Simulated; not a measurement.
# LaCo2Si2, HSE06: a self-consistent calculation at fixed positions

Program: an electronic-structure code (development build), plane waves with its own PAW datasets. The cell is a known structure type with other elements put in, at an estimated volume. It was generated, and needn't be a real material.

## Input

Lengths are in Å, energies in eV and positions fractional. Keys for the starting density, mixing and convergence are left out.

```yaml
crystal:
  lattice:
    - [0.0, 3.915431, 0.0]
    - [3.915431, 0.0, 0.0]
    - [1.957715, 1.957715, -5.530792]
  atoms:
    - { symbol: La, position: [0.0, 0.0, 0.0] }
    - { symbol: Co, position: [0.75, 0.25, 0.5] }
    - { symbol: Co, position: [0.25, 0.75, 0.5] }
    - { symbol: Si, position: [0.375, 0.375, 0.25] }
    - { symbol: Si, position: [0.625, 0.625, 0.75] }
kpoints:
  mp_grid: { grid: [3, 3, 2], shift: [0, 0, 0] }
magnetization:
  spin_polarized: false
scf:
  occupations: { method: fermi_dirac, width: 0.1152 }
hamiltonian:
  pseudopotentials: { kind: paw }
  xc: hse06
basis:
  ecutwfc: 420
```

## Result

The hybrid ran on the mesh above. Its free energy and density were then corrected to a 5×5×3 mesh, by adding the change that a PBE run showed between the two meshes.

- Free energy: -17777.2233 eV per cell, -3555.4447 eV per atom (its zero depends on the PAW datasets)
- Valence electrons: 53
- k-points at the start of the run: 8
- Spin: not polarised

Electrons near each atom are the smooth valence density's integral over a sphere (radii in Å: La 1.40, Co 1.39, Si 1.40). The spheres may overlap, only waves up to 11 Å⁻¹ are summed, and the values aren't ionic charges.

| Atom | Electrons |
|---|---|
| La 1 | 8.19 |
| Co 2 | 16.81 |
| Co 3 | 16.81 |
| Si 4 | 3.50 |
| Si 5 | 3.50 |

Long-wave Fourier components of the smooth valence density, as its integral over the cell times exp(-iG·r), in electrons:

| h k l | d, Å | Re | Im |
|---|---|---|---|
| 0 0 1 | 5.531 | -23.1 | 0.00 |
| 0 1 1 | 3.691 | 3.01 | 0.00 |
| 1 0 1 | 3.691 | 3.01 | 0.00 |
| 0 1 0 | 3.691 | 3.01 | 0.00 |
| 1 0 0 | 3.691 | 3.01 | 0.00 |
| 1 1 1 | 2.769 | -19.3 | 0.00 |
| 1 -1 0 | 2.769 | -19.2 | 0.00 |
| 0 0 2 | 2.765 | 25.7 | 0.00 |
| 0 1 2 | 2.684 | 4.22 | 0.00 |
| 0 1 -1 | 2.684 | 4.22 | 0.00 |
| 1 0 2 | 2.684 | 4.22 | 0.00 |
| 1 0 -1 | 2.684 | 4.22 | 0.00 |
| 1 1 0 | 2.476 | 25.2 | 0.00 |
| 1 -1 1 | 2.476 | 25.2 | 0.00 |

This state isn't known to be the ground state.
